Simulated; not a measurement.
# Ru4La2, a composed functional: a self-consistent calculation at fixed positions

Program: an electronic-structure code (development build), plane waves with its own PAW datasets. The cell matches entry 1523459 of the Crystallography Open Database, at 1.020 times its volume per atom.

## Input

Lengths are in Å, energies in eV and positions fractional. Keys for the starting density, mixing and convergence are left out.

```yaml
crystal:
  lattice:
    - [0.0, 3.881109, 3.881109]
    - [3.881109, 0.0, 3.881109]
    - [3.881109, 3.881109, 0.0]
  atoms:
    - { symbol: Ru, position: [0.625, 0.625, 0.625] }
    - { symbol: Ru, position: [0.125, 0.625, 0.625] }
    - { symbol: Ru, position: [0.625, 0.625, 0.125] }
    - { symbol: Ru, position: [0.625, 0.125, 0.625] }
    - { symbol: La, position: [0.0, 0.0, 0.0] }
    - { symbol: La, position: [0.25, 0.25, 0.25] }
kpoints:
  mp_grid: { grid: [2, 2, 2], shift: [0, 0, 0] }
magnetization:
  spin_polarized: false
scf:
  occupations: { method: cold, width: 0.0237 }
hamiltonian:
  pseudopotentials: { kind: paw }
  xc:
    exchange: pbe
    correlation: pbe
    exx: { coeff: 0.133, omega: 0.263 }
basis:
  ecutwfc: 420
```

## Result

The hybrid ran on the mesh above. Its free energy and density were then corrected to a 4×4×4 mesh, by adding the change that a PBE run showed between the two meshes.

- Free energy: -36023.5198 eV per cell, -6003.9200 eV per atom (its zero depends on the PAW datasets)
- Valence electrons: 86
- k-points at the start of the run: 3
- Spin: not polarised

Electrons near each atom are the smooth valence density's integral over a sphere (radii in Å: Ru 1.40, La 1.40). The spheres may overlap, only waves up to 11 Å⁻¹ are summed, and the values aren't ionic charges.

| Atom | Electrons |
|---|---|
| Ru 1 | 15.14 |
| Ru 2 | 15.14 |
| Ru 3 | 15.14 |
| Ru 4 | 15.14 |
| La 5 | 8.34 |
| La 6 | 8.34 |

Long-wave Fourier components of the smooth valence density, as its integral over the cell times exp(-iG·r), in electrons:

| h k l | d, Å | Re | Im |
|---|---|---|---|
| 0 1 0 | 4.481 | -11.1 | 11.1 |
| 1 0 0 | 4.481 | -11.1 | 11.1 |
| 0 0 1 | 4.481 | -11.1 | 11.1 |
| 1 1 1 | 4.481 | -11.1 | -11.1 |
| 1 -1 0 | 2.744 | 6.58 | 0.00 |
| 0 1 -1 | 2.744 | 6.58 | 0.00 |
| 1 0 -1 | 2.744 | 6.58 | 0.00 |
| 1 2 1 | 2.744 | 6.58 | 0.00 |
| 2 1 1 | 2.744 | 6.58 | 0.00 |
| 1 1 2 | 2.744 | 6.58 | 0.00 |
| 0 2 1 | 2.340 | 12.7 | 12.7 |
| 1 2 0 | 2.340 | 12.7 | 12.7 |
| 2 0 1 | 2.340 | 12.7 | 12.7 |
| 2 1 0 | 2.340 | 12.7 | 12.7 |

This state isn't known to be the ground state.
